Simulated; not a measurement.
# O4Ag2Ni2, a composed functional: a self-consistent calculation at fixed positions

Program: an electronic-structure code (development build), plane waves with its own PAW datasets. The cell is a known structure type with other elements put in, at an estimated volume. It was generated, and needn't be a real material.

## Input

Lengths are in Å, energies in eV and positions fractional. Keys for the starting density, mixing and convergence are left out.

```yaml
crystal:
  lattice:
    - [2.9284672, 0.0, 0.0]
    - [-1.4642336, 2.53613059, 0.0]
    - [0.0, 0.0, 11.95235118]
  atoms:
    - { symbol: O, position: [0.3333, 0.6667, 0.0804] }
    - { symbol: O, position: [0.6666, 0.3333, 0.5804] }
    - { symbol: O, position: [0.3333, 0.6667, 0.4196] }
    - { symbol: O, position: [0.6667, 0.3334, 0.9196] }
    - { symbol: Ag, position: [0.3333, 0.6667, 0.25] }
    - { symbol: Ag, position: [0.6666, 0.3333, 0.75] }
    - { symbol: Ni, position: [0.0, 0.0, 0.0] }
    - { symbol: Ni, position: [0.0, 0.0, 0.5] }
kpoints:
  mp_grid: { grid: [7, 7, 2], shift: [0.0, 0.0, 0.0] }
magnetization:
  spin_polarized: false
scf:
  occupations: { method: fermi_dirac }
  lower_state_search: "off"
hamiltonian:
  pseudopotentials: { kind: paw }
  xc: { exchange: r2scan, correlation: pbe }
basis:
  ecutwfc: 500
```

## Result

- Free energy: -29166.6428 eV per cell, -3645.8304 eV per atom (its zero depends on the PAW datasets)
- Energy extrapolated to zero smearing: -29166.5463 eV per cell
- Valence electrons: 98
- k-points at the start of the run: 50
- Spin: not polarised

Electrons near each atom are the smooth valence density's integral over a sphere (radii in Å: O 0.95, Ag 1.40, Ni 1.38). The spheres may overlap, only waves up to 11 Å⁻¹ are summed, and the values aren't ionic charges.

| Atom | Electrons |
|---|---|
| O 1 | 5.71 |
| O 2 | 5.72 |
| O 3 | 5.72 |
| O 4 | 5.71 |
| Ag 5 | 18.25 |
| Ag 6 | 18.25 |
| Ni 7 | 18.46 |
| Ni 8 | 18.46 |

Long-wave Fourier components of the smooth valence density, as its integral over the cell times exp(-iG·r), in electrons:

| h k l | d, Å | Re | Im |
|---|---|---|---|
| 0 0 2 | 5.976 | 11.0 | 0.00 |
| 0 0 4 | 2.988 | 44.4 | 0.00 |
| 0 1 0 | 2.536 | 5.88 | 0.00 |
| 1 0 0 | 2.536 | 5.87 | 0.00 |
| 1 -1 0 | 2.536 | 5.87 | -0.01 |
| 0 1 1 | 2.481 | 25.0 | 0.00 |
| 0 1 -1 | 2.481 | -25.0 | 0.00 |
| 1 0 1 | 2.481 | -25.0 | -0.01 |
| 1 0 -1 | 2.481 | 25.0 | 0.01 |
| 1 -1 1 | 2.481 | 25.0 | 0.01 |
| 1 -1 -1 | 2.481 | -25.0 | -0.01 |
| 0 1 2 | 2.335 | 29.7 | 0.00 |
| 0 1 -2 | 2.335 | 29.7 | 0.00 |
| 1 0 2 | 2.335 | 29.7 | 0.00 |

This state isn't known to be the ground state.
